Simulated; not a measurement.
# LaSi2Ru3, a composed functional: a self-consistent calculation at fixed positions

Program: an electronic-structure code (development build), plane waves with its own PAW datasets. The cell is a known structure type with other elements put in, at an estimated volume. It was generated, and needn't be a real material.

## Input

Lengths are in Å, energies in eV and positions fractional. Keys for the starting density, mixing and convergence are left out.

```yaml
crystal:
  lattice:
    - [5.904699, 0.0, 0.0]
    - [-2.95235, 5.113621, 0.0]
    - [0.0, 0.0, 3.209308]
  atoms:
    - { symbol: La, position: [0.0, 0.0, 0.0] }
    - { symbol: Si, position: [0.3333, 0.6667, 0.0] }
    - { symbol: Si, position: [0.6666, 0.3333, 0.0] }
    - { symbol: Ru, position: [0.5, 0.0, 0.5] }
    - { symbol: Ru, position: [0.5, 0.5, 0.5] }
    - { symbol: Ru, position: [0.0, 0.5, 0.5] }
kpoints:
  mp_grid: { grid: [2, 2, 4], shift: [0, 0, 0] }
magnetization:
  spin_polarized: false
scf:
  occupations: { method: methfessel_paxton, width: 0.2072 }
hamiltonian:
  pseudopotentials: { kind: paw }
  xc:
    exchange: pbe
    correlation: pbe
    exx: { coeff: 0.448, omega: 0.291 }
basis:
  ecutwfc: 420
```

## Result

The hybrid ran on the mesh above. Its free energy and density were then corrected to a 4×4×6 mesh, by adding the change that a PBE run showed between the two meshes.

- Free energy: -25182.9022 eV per cell, -4197.1504 eV per atom (its zero depends on the PAW datasets)
- Valence electrons: 67
- k-points at the start of the run: 9
- Spin: not polarised

Electrons near each atom are the smooth valence density's integral over a sphere (radii in Å: La 1.40, Si 1.40, Ru 1.40). The spheres may overlap, only waves up to 11 Å⁻¹ are summed, and the values aren't ionic charges.

| Atom | Electrons |
|---|---|
| La 1 | 8.14 |
| Si 2 | 4.35 |
| Si 3 | 4.35 |
| Ru 4 | 15.57 |
| Ru 5 | 15.57 |
| Ru 6 | 15.57 |

Long-wave Fourier components of the smooth valence density, as its integral over the cell times exp(-iG·r), in electrons:

| h k l | d, Å | Re | Im |
|---|---|---|---|
| 0 1 0 | 5.114 | -8.55 | 0.00 |
| 1 0 0 | 5.114 | -8.55 | 0.00 |
| 1 -1 0 | 5.114 | -8.55 | 0.00 |
| 0 0 1 | 3.209 | -23.9 | 0.00 |
| 1 -2 0 | 2.952 | -3.94 | 0.00 |
| 1 1 0 | 2.952 | -3.94 | 0.00 |
| 2 -1 0 | 2.952 | -3.94 | 0.00 |
| 0 1 1 | 2.718 | 11.3 | 0.00 |
| 0 1 -1 | 2.718 | 11.3 | 0.00 |
| 1 0 1 | 2.718 | 11.3 | 0.00 |
| 1 0 -1 | 2.718 | 11.3 | 0.00 |
| 1 -1 1 | 2.718 | 11.3 | 0.00 |
| 1 -1 -1 | 2.718 | 11.3 | 0.00 |
| 0 2 0 | 2.557 | 26.6 | 0.00 |

This state isn't known to be the ground state.
